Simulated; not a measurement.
# Sr2MoTiO6, a composed functional: a self-consistent calculation at fixed positions

Program: an electronic-structure code (development build), plane waves with its own PAW datasets. The cell is a known structure type with other elements put in, at an estimated volume. It was generated, and needn't be a real material.

## Input

Lengths are in Å, energies in eV and positions fractional. Keys for the starting density, mixing and convergence are left out.

```yaml
crystal:
  lattice:
    - [0.00036533, 5.49315247, 0.0]
    - [5.49368611, 0.0, 0.0]
    - [2.7451357, 2.74594458, -3.90767349]
  atoms:
    - { symbol: Sr, position: [0.2477, 0.7505, 0.5028] }
    - { symbol: Sr, position: [0.7523, 0.2495, 0.4972] }
    - { symbol: Mo, position: [0.0, 0.0, 0.0] }
    - { symbol: Ti, position: [0.5, 0.5, 0.0] }
    - { symbol: O, position: [0.25133, 0.23293, 0.51034] }
    - { symbol: O, position: [0.74867, 0.76707, 0.48966] }
    - { symbol: O, position: [0.20984, 0.26875, 0.009] }
    - { symbol: O, position: [0.79016, 0.73125, 0.991] }
    - { symbol: O, position: [0.27428, 0.78411, 0.98446] }
    - { symbol: O, position: [0.72572, 0.21589, 0.01554] }
kpoints:
  mp_grid: { grid: [4, 4, 5], shift: [0.5, 0.5, 0.5] }
magnetization:
  spin_polarized: false
scf:
  occupations: { method: fermi_dirac }
  lower_state_search: "off"
hamiltonian:
  pseudopotentials: { kind: paw }
  xc:
    exchange: { pbe: { weight: 1.0, kappa: 1.064, mu: 0.2537 } }
    correlation: pbesol
basis:
  ecutwfc: 420
```

## Result

- Free energy: -18104.0261 eV per cell, -1810.4026 eV per atom (its zero depends on the PAW datasets)
- Energy extrapolated to zero smearing: -18103.9733 eV per cell
- Valence electrons: 82
- k-points at the start of the run: 40
- Spin: not polarised

Electrons near each atom are the smooth valence density's integral over a sphere (radii in Å: Sr 1.40, Mo 1.40, Ti 1.40, O 0.95). The spheres may overlap, only waves up to 11 Å⁻¹ are summed, and the values aren't ionic charges.

| Atom | Electrons |
|---|---|
| Sr 1 | 8.10 |
| Sr 2 | 8.10 |
| Mo 3 | 14.04 |
| Ti 4 | 11.82 |
| O 5 | 5.81 |
| O 6 | 5.81 |
| O 7 | 5.81 |
| O 8 | 5.81 |
| O 9 | 5.81 |
| O 10 | 5.81 |

Long-wave Fourier components of the smooth valence density, as its integral over the cell times exp(-iG·r), in electrons:

| h k l | d, Å | Re | Im |
|---|---|---|---|
| 0 1 0 | 4.495 | 3.27 | 0.00 |
| 1 0 0 | 4.494 | 2.20 | 0.00 |
| 1 0 1 | 4.494 | 3.38 | 0.00 |
| 0 1 1 | 4.493 | -0.31 | 0.00 |
| 0 0 1 | 3.908 | 16.2 | 0.00 |
| 1 1 1 | 3.885 | 15.9 | 0.00 |
| 1 -1 0 | 3.884 | 15.5 | 0.00 |
| 1 1 0 | 2.756 | 13.0 | 0.00 |
| 1 -1 1 | 2.755 | 13.3 | 0.00 |
| 1 -1 -1 | 2.755 | 12.7 | 0.00 |
| 1 1 2 | 2.754 | 13.3 | 0.00 |
| 0 2 1 | 2.747 | 14.2 | 0.00 |
| 2 0 1 | 2.747 | 14.4 | 0.00 |
| 0 1 -1 | 2.354 | 0.49 | 0.00 |

This state isn't known to be the ground state.
